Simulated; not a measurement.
# Co10Gd2, PBE +U: a self-consistent calculation at fixed positions

Program: an electronic-structure code (development build), plane waves with its own PAW datasets. The cell matches entry 1540134 of the Crystallography Open Database, at 1.016 times its volume per atom.

## Input

Lengths are in Å, energies in eV and positions fractional. Keys for the starting density, mixing and convergence are left out.

```yaml
crystal:
  lattice:
    - [4.98995419, 0.0, 0.0]
    - [-2.4949771, 4.32142299, 0.0]
    - [0.0, 0.0, 7.98915495]
  atoms:
    - { symbol: Co, position: [0.5, 0.0, 0.25], spin: 3.0 }
    - { symbol: Co, position: [0.5, 0.0, 0.75], spin: 3.0 }
    - { symbol: Co, position: [0.5, 0.5, 0.25], spin: 3.0 }
    - { symbol: Co, position: [0.5, 0.5, 0.75], spin: 3.0 }
    - { symbol: Co, position: [0.0, 0.5, 0.25], spin: 3.0 }
    - { symbol: Co, position: [0.0, 0.5, 0.75], spin: 3.0 }
    - { symbol: Co, position: [0.3333, 0.6667, 0.0], spin: 3.0 }
    - { symbol: Co, position: [0.3333, 0.6667, 0.5], spin: 3.0 }
    - { symbol: Co, position: [0.6666, 0.3333, 0.0], spin: 3.0 }
    - { symbol: Co, position: [0.6666, 0.3333, 0.5], spin: 3.0 }
    - { symbol: Gd, position: [0.0, 0.0, 0.0], spin: 7.0 }
    - { symbol: Gd, position: [0.0, 0.0, 0.5], spin: 7.0 }
kpoints:
  mp_grid: { grid: [4, 4, 3], shift: [0.0, 0.0, 0.0] }
magnetization:
  spin_polarized: true
scf:
  occupations: { method: fermi_dirac }
hamiltonian:
  pseudopotentials: { kind: paw }
  xc: pbe
  hubbard:
    projectors: all-electron-ortho-atomic
    sites:
      - { species: Co, l: d, u_eff: 3.82 }
      - { species: Gd, l: f, u_eff: 3.48 }
basis:
  ecutwfc: 420
```

## Result

- Free energy: -69904.6614 eV per cell, -5825.3884 eV per atom (its zero depends on the PAW datasets)
- Energy extrapolated to zero smearing: -69904.5710 eV per cell
- Valence electrons: 206
- k-points at the start of the run: 26 (the crystal's symmetry wasn't imposed)
- Spin: collinear

Electrons near each atom are the smooth valence density's integral over a sphere (radii in Å: Co 1.39, Gd 1.40). The spheres may overlap, only waves up to 11 Å⁻¹ are summed, and the values aren't ionic charges. The spin moments are the program's own, from other spheres that don't overlap.

| Atom | Electrons | Spin moment, μB |
|---|---|---|
| Co 1 | 16.80 | -1.81 |
| Co 2 | 16.80 | -1.80 |
| Co 3 | 16.79 | -1.80 |
| Co 4 | 16.82 | -1.79 |
| Co 5 | 16.82 | -1.79 |
| Co 6 | 16.80 | -1.84 |
| Co 7 | 16.82 | -1.78 |
| Co 8 | 16.81 | -1.79 |
| Co 9 | 16.81 | -1.79 |
| Co 10 | 16.82 | -1.78 |
| Gd 11 | 15.83 | 7.28 |
| Gd 12 | 15.83 | 7.28 |

Long-wave Fourier components of the smooth valence density, as its integral over the cell times exp(-iG·r), in electrons:

| h k l | d, Å | Re | Im |
|---|---|---|---|
| 1 -1 0 | 4.321 | -31.5 | -0.01 |
| 1 0 0 | 4.321 | -31.5 | -0.01 |
| 0 1 0 | 4.321 | -31.5 | 0.00 |
| 0 0 2 | 3.995 | -2.67 | 0.00 |
| 1 -1 1 | 3.801 | 0.00 | 0.04 |
| 1 0 1 | 3.801 | 0.00 | -0.03 |
| 1 -1 2 | 2.933 | 20.4 | -0.01 |
| 1 -1 -2 | 2.933 | 20.4 | -0.01 |
| 1 0 2 | 2.933 | 20.4 | -0.01 |
| 1 0 -2 | 2.933 | 20.4 | -0.01 |
| 0 1 2 | 2.933 | 20.4 | 0.00 |
| 0 1 -2 | 2.933 | 20.4 | 0.00 |
| 2 -1 0 | 2.495 | 39.8 | 0.03 |
| 1 -2 0 | 2.495 | 39.9 | 0.01 |

A later search on this cell and these settings reached a lower state, so the state above isn't the ground state.
